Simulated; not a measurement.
# Na2Co2F8, r2SCAN: a self-consistent calculation at fixed positions

Program: an electronic-structure code (development build), plane waves with its own PAW datasets. The cell is a known structure type with other elements put in, at an estimated volume. It was generated, and needn't be a real material.

## Input

Lengths are in Å, energies in eV and positions fractional. Keys for the starting density, mixing and convergence are left out.

```yaml
crystal:
  lattice:
    - [3.514478, 3.218949, 0.0]
    - [3.514478, -3.218949, 0.0]
    - [0.0, 0.0, -6.982486]
  atoms:
    - { symbol: Na, position: [0.6552, 0.3448, 0.75] }
    - { symbol: Na, position: [0.3448, 0.6552, 0.25] }
    - { symbol: Co, position: [0.1608, 0.8392, 0.75] }
    - { symbol: Co, position: [0.8392, 0.1608, 0.25] }
    - { symbol: F, position: [0.292, 0.708, 0.9154] }
    - { symbol: F, position: [0.708, 0.292, 0.4154] }
    - { symbol: F, position: [0.708, 0.292, 0.0846] }
    - { symbol: F, position: [0.292, 0.708, 0.5846] }
    - { symbol: F, position: [0.1956, 0.1332, 0.75] }
    - { symbol: F, position: [0.8044, 0.8668, 0.25] }
    - { symbol: F, position: [0.1332, 0.1956, 0.25] }
    - { symbol: F, position: [0.8668, 0.8044, 0.75] }
kpoints:
  mp_grid: { grid: [4, 4, 3], shift: [0.0, 0.0, 0.0] }
magnetization:
  spin_polarized: false
scf:
  occupations: { method: fermi_dirac }
  lower_state_search: "off"
hamiltonian:
  pseudopotentials: { kind: paw }
  xc: r2scan
basis:
  ecutwfc: 500
```

## Result

- Free energy: -19694.1606 eV per cell, -1641.1801 eV per atom (its zero depends on the PAW datasets)
- Energy extrapolated to zero smearing: -19693.8653 eV per cell
- Valence electrons: 108
- k-points at the start of the run: 14
- Spin: not polarised

Electrons near each atom are the smooth valence density's integral over a sphere (radii in Å: Na 1.40, Co 1.39, F 0.96). The spheres may overlap, only waves up to 11 Å⁻¹ are summed, and the values aren't ionic charges.

| Atom | Electrons |
|---|---|
| Na 1 | 8.26 |
| Na 2 | 8.26 |
| Co 3 | 25.81 |
| Co 4 | 25.81 |
| F 5 | 7.22 |
| F 6 | 7.22 |
| F 7 | 7.22 |
| F 8 | 7.22 |
| F 9 | 7.22 |
| F 10 | 7.22 |
| F 11 | 7.22 |
| F 12 | 7.22 |

Long-wave Fourier components of the smooth valence density, as its integral over the cell times exp(-iG·r), in electrons:

| h k l | d, Å | Re | Im |
|---|---|---|---|
| 0 1 0 | 4.747 | 13.0 | 0.00 |
| 1 0 0 | 4.747 | 13.0 | 0.00 |
| 0 1 1 | 3.926 | -25.7 | 0.00 |
| 0 1 -1 | 3.926 | 25.7 | 0.00 |
| 1 0 1 | 3.926 | 25.7 | 0.00 |
| 1 0 -1 | 3.926 | -25.7 | 0.00 |
| 1 1 0 | 3.514 | 53.0 | 0.00 |
| 0 0 2 | 3.491 | -52.5 | 0.00 |
| 1 -1 0 | 3.219 | -14.8 | 0.00 |
| 1 -1 1 | 2.923 | 37.1 | 0.00 |
| 1 -1 -1 | 2.923 | -37.1 | 0.00 |
| 0 1 2 | 2.813 | -19.0 | 0.00 |
| 0 1 -2 | 2.813 | -19.0 | 0.00 |
| 1 0 2 | 2.813 | -19.0 | 0.00 |

This state isn't known to be the ground state.
